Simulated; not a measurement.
# Hg2Br10Al4, r2SCAN: a self-consistent calculation at fixed positions

Program: an electronic-structure code (development build), plane waves with its own PAW datasets. The cell is a known structure type with other elements put in, at an estimated volume. It was generated, and needn't be a real material.

## Input

Lengths are in Å, energies in eV and positions fractional. Keys for the starting density, mixing and convergence are left out.

```yaml
crystal:
  lattice:
    - [0.0, 7.784514, 0.0]
    - [7.784514, 0.0, 0.0]
    - [3.892257, 3.892257, -6.710788]
  atoms:
    - { symbol: Hg, position: [0.25, 0.25, 0.5] }
    - { symbol: Hg, position: [0.75, 0.75, 0.5] }
    - { symbol: Br, position: [0.0, 0.0, 0.0] }
    - { symbol: Br, position: [0.5, 0.5, 0.0] }
    - { symbol: Al, position: [0.658, 0.158, 0.0] }
    - { symbol: Al, position: [0.158, 0.342, 0.0] }
    - { symbol: Al, position: [0.342, 0.842, 0.0] }
    - { symbol: Al, position: [0.842, 0.658, 0.0] }
    - { symbol: Br, position: [0.028, 0.528, 0.27] }
    - { symbol: Br, position: [0.528, 0.702, 0.27] }
    - { symbol: Br, position: [0.702, 0.202, 0.27] }
    - { symbol: Br, position: [0.202, 0.028, 0.27] }
    - { symbol: Br, position: [0.472, 0.298, 0.73] }
    - { symbol: Br, position: [0.972, 0.472, 0.73] }
    - { symbol: Br, position: [0.798, 0.972, 0.73] }
    - { symbol: Br, position: [0.298, 0.798, 0.73] }
kpoints:
  mp_grid: { grid: [3, 3, 3], shift: [0.0, 0.0, 0.0] }
magnetization:
  spin_polarized: false
scf:
  occupations: { method: fermi_dirac }
  lower_state_search: "off"
hamiltonian:
  pseudopotentials: { kind: paw }
  xc: r2scan
basis:
  ecutwfc: 500
```

## Result

- Free energy: -57752.4605 eV per cell, -3609.5288 eV per atom (its zero depends on the PAW datasets)
- Energy extrapolated to zero smearing: -57752.3278 eV per cell
- Valence electrons: 122
- k-points at the start of the run: 6
- Spin: not polarised

Electrons near each atom are the smooth valence density's integral over a sphere (radii in Å: Hg 1.40, Br 1.40, Al 1.40). The spheres may overlap, only waves up to 11 Å⁻¹ are summed, and the values aren't ionic charges.

| Atom | Electrons |
|---|---|
| Hg 1 | 18.46 |
| Hg 2 | 18.46 |
| Br 3 | 6.12 |
| Br 4 | 6.12 |
| Al 5 | 1.56 |
| Al 6 | 1.56 |
| Al 7 | 1.56 |
| Al 8 | 1.56 |
| Br 9 | 6.05 |
| Br 10 | 6.05 |
| Br 11 | 6.05 |
| Br 12 | 6.05 |
| Br 13 | 6.05 |
| Br 14 | 6.05 |
| Br 15 | 6.05 |
| Br 16 | 6.05 |

Long-wave Fourier components of the smooth valence density, as its integral over the cell times exp(-iG·r), in electrons:

| h k l | d, Å | Re | Im |
|---|---|---|---|
| 0 0 1 | 6.711 | -22.2 | 0.00 |
| 1 1 1 | 5.505 | 31.6 | 0.00 |
| 1 -1 0 | 5.505 | 31.6 | 0.00 |
| 1 1 0 | 4.256 | -22.3 | 0.00 |
| 1 1 2 | 4.256 | -22.3 | 0.00 |
| 1 -1 1 | 4.256 | -22.3 | 0.00 |
| 1 -1 -1 | 4.256 | -22.3 | 0.00 |
| 0 2 1 | 3.892 | 21.6 | 0.00 |
| 2 0 1 | 3.892 | 21.6 | 0.00 |
| 1 2 1 | 3.370 | -12.2 | 0.00 |
| 1 2 2 | 3.370 | -12.2 | 0.00 |
| 1 -2 0 | 3.370 | 12.2 | 0.00 |
| 1 -2 -1 | 3.370 | 12.2 | 0.00 |
| 2 1 1 | 3.370 | 12.2 | 0.00 |

This state isn't known to be the ground state.
